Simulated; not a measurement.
# W, revPBE: a self-consistent calculation at fixed positions

Program: an electronic-structure code (development build), plane waves with its own PAW datasets. The cell matches entry 9006493 of the Crystallography Open Database, at 1.004 times its volume per atom.

## Input

Lengths are in Å, energies in eV and positions fractional. Keys for the starting density, mixing and convergence are left out.

```yaml
crystal:
  lattice:
    - [-1.5938632, 1.5938632, 1.5938632]
    - [1.5938632, -1.5938632, 1.5938632]
    - [1.5938632, 1.5938632, -1.5938632]
  atoms:
    - { symbol: W, position: [0.0, 0.0, 0.0] }
kpoints:
  mp_grid: { grid: [8, 8, 8], shift: [0.5, 0.5, 0.5] }
magnetization:
  spin_polarized: false
scf:
  occupations: { method: fermi_dirac }
  lower_state_search: "off"
hamiltonian:
  pseudopotentials: { kind: paw }
  xc: revpbe
basis:
  ecutwfc: 420
```

## Result

- Free energy: -10393.8906 eV per cell, -10393.8906 eV per atom (its zero depends on the PAW datasets)
- Energy extrapolated to zero smearing: -10393.8791 eV per cell
- Valence electrons: 14
- k-points at the start of the run: 26
- Spin: not polarised

Electrons near each atom are the smooth valence density's integral over a sphere (radii in Å: W 1.40). The spheres may overlap, only waves up to 11 Å⁻¹ are summed, and the values aren't ionic charges.

| Atom | Electrons |
|---|---|
| W 1 | 12.61 |

Long-wave Fourier components of the smooth valence density, as its integral over the cell times exp(-iG·r), in electrons:

| h k l | d, Å | Re | Im |
|---|---|---|---|
| 0 0 1 | 2.254 | 4.83 | 0.00 |
| 0 1 0 | 2.254 | 4.83 | 0.00 |
| 0 1 -1 | 2.254 | 4.83 | 0.00 |
| 1 0 0 | 2.254 | 4.83 | 0.00 |
| 1 0 -1 | 2.254 | 4.83 | 0.00 |
| 1 -1 0 | 2.254 | 4.83 | 0.00 |
| 1 1 -1 | 1.594 | 2.19 | 0.00 |
| 1 -1 1 | 1.594 | 2.19 | 0.00 |
| 1 -1 -1 | 1.594 | 2.19 | 0.00 |
| 0 1 1 | 1.301 | 1.05 | 0.00 |
| 0 1 -2 | 1.301 | 1.05 | 0.00 |
| 0 2 -1 | 1.301 | 1.05 | 0.00 |
| 1 0 1 | 1.301 | 1.05 | 0.00 |
| 1 0 -2 | 1.301 | 1.05 | 0.00 |

This state isn't known to be the ground state.
